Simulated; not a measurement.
# Cu2SbTb, PBE: a self-consistent calculation at fixed positions

Program: an electronic-structure code (development build), plane waves with its own PAW datasets. The cell is a known structure type with other elements put in, then strained and with its atoms displaced. It was generated, and needn't be a real material.

## Input

Lengths are in Å, energies in eV and positions fractional. Keys for the starting density, mixing and convergence are left out.

```yaml
crystal:
  lattice:
    - [0.014304, 3.269083, 3.240919]
    - [3.224885, 0.058137, 3.197085]
    - [3.232483, 3.232847, 0.050539]
  atoms:
    - { symbol: Cu, position: [0.259538, 0.286494, 0.245438] }
    - { symbol: Cu, position: [0.739126, 0.755256, 0.769474] }
    - { symbol: Sb, position: [0.038051, 0.952222, 0.005176] }
    - { symbol: Tb, position: [0.499108, 0.48629, 0.505381] }
kpoints:
  mp_grid: { grid: [5, 5, 5], shift: [0.0, 0.5, 0.0] }
magnetization:
  spin_polarized: false
scf:
  occupations: { method: fermi_dirac }
  lower_state_search: "off"
hamiltonian:
  pseudopotentials: { kind: paw }
  xc: pbe
basis:
  ecutwfc: 420
```

## Result

- Free energy: -29674.3098 eV per cell, -7418.5775 eV per atom (its zero depends on the PAW datasets)
- Energy extrapolated to zero smearing: -29673.9273 eV per cell
- Valence electrons: 72
- k-points at the start of the run: 63
- Spin: not polarised

Electrons near each atom are the smooth valence density's integral over a sphere (radii in Å: Cu 1.40, Sb 1.40, Tb 1.40). The spheres may overlap, only waves up to 11 Å⁻¹ are summed, and the values aren't ionic charges.

| Atom | Electrons |
|---|---|
| Cu 1 | 18.77 |
| Cu 2 | 18.72 |
| Sb 3 | 13.32 |
| Tb 4 | 17.19 |

Long-wave Fourier components of the smooth valence density, as its integral over the cell times exp(-iG·r), in electrons:

| h k l | d, Å | Re | Im |
|---|---|---|---|
| 1 1 1 | 3.756 | -0.40 | -0.98 |
| 1 0 0 | 3.734 | -5.46 | -2.56 |
| 0 0 1 | 3.678 | -0.71 | 0.01 |
| 0 1 0 | 3.667 | -6.58 | 2.30 |
| 0 1 1 | 3.221 | -8.23 | 8.47 |
| 1 0 1 | 3.221 | -8.69 | -1.58 |
| 1 1 0 | 3.193 | -7.85 | 5.46 |
| 2 1 1 | 2.301 | 40.3 | -5.05 |
| 1 1 2 | 2.285 | 40.3 | -5.30 |
| 1 -1 0 | 2.270 | 39.4 | -0.80 |
| 1 2 1 | 2.270 | 38.6 | -3.92 |
| 1 0 -1 | 2.265 | 40.2 | 0.24 |
| 0 1 -1 | 2.235 | 39.2 | 1.15 |
| 2 1 2 | 1.961 | -3.61 | -1.24 |

This state isn't known to be the ground state.
